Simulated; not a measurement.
# Zr2F6, a composed functional: a self-consistent calculation at fixed positions

Program: an electronic-structure code (development build), plane waves with its own PAW datasets. The cell is a known structure type with other elements put in, at an estimated volume. It was generated, and needn't be a real material.

## Input

Lengths are in Å, energies in eV and positions fractional. Keys for the starting density, mixing and convergence are left out.

```yaml
crystal:
  lattice:
    - [0.0, -2.833241, 4.160677]
    - [2.311455, -1.638412, -4.160677]
    - [3.169615, 1.638412, 4.160677]
  atoms:
    - { symbol: Zr, position: [0.0, 0.0, 0.0] }
    - { symbol: Zr, position: [0.5, 0.5, 0.5] }
    - { symbol: F, position: [0.4, 0.9, 0.75] }
    - { symbol: F, position: [0.1, 0.25, 0.75] }
    - { symbol: F, position: [0.75, 0.6, 0.75] }
    - { symbol: F, position: [0.6, 0.1, 0.25] }
    - { symbol: F, position: [0.9, 0.75, 0.25] }
    - { symbol: F, position: [0.25, 0.4, 0.25] }
kpoints:
  mp_grid: { grid: [4, 4, 4], shift: [0.0, 0.0, 0.0] }
magnetization:
  spin_polarized: false
scf:
  occupations: { method: fermi_dirac }
  lower_state_search: "off"
hamiltonian:
  pseudopotentials: { kind: paw }
  xc: { exchange: r2scan, correlation: pbe }
basis:
  ecutwfc: 500
```

## Result

- Free energy: -13257.0045 eV per cell, -1657.1256 eV per atom (its zero depends on the PAW datasets)
- Energy extrapolated to zero smearing: -13256.8644 eV per cell
- Valence electrons: 66
- k-points at the start of the run: 13
- Spin: not polarised

Electrons near each atom are the smooth valence density's integral over a sphere (radii in Å: Zr 1.40, F 0.96). The spheres may overlap, only waves up to 11 Å⁻¹ are summed, and the values aren't ionic charges.

| Atom | Electrons |
|---|---|
| Zr 1 | 10.80 |
| Zr 2 | 10.80 |
| F 3 | 6.86 |
| F 4 | 6.86 |
| F 5 | 6.86 |
| F 6 | 6.86 |
| F 7 | 6.86 |
| F 8 | 6.86 |

Long-wave Fourier components of the smooth valence density, as its integral over the cell times exp(-iG·r), in electrons:

| h k l | d, Å | Re | Im |
|---|---|---|---|
| 0 1 -1 | 3.696 | 16.6 | 0.00 |
| 1 0 1 | 3.696 | 16.6 | 0.00 |
| 1 -1 0 | 3.696 | 16.6 | 0.00 |
| 1 -1 2 | 2.722 | 8.80 | 0.00 |
| 0 1 1 | 2.722 | 8.80 | 0.00 |
| 1 0 -1 | 2.722 | 8.80 | 0.00 |
| 1 1 0 | 2.517 | -5.00 | 0.00 |
| 1 -2 1 | 2.517 | -5.00 | 0.00 |
| 2 -1 1 | 2.517 | -5.00 | 0.00 |
| 0 0 2 | 2.324 | -19.4 | 0.00 |
| 2 -1 2 | 2.213 | -23.0 | 0.00 |
| 1 1 1 | 2.213 | 23.0 | 0.00 |
| 1 1 -1 | 2.213 | -23.0 | 0.00 |
| 1 -2 0 | 2.213 | -23.0 | 0.00 |

This state isn't known to be the ground state.
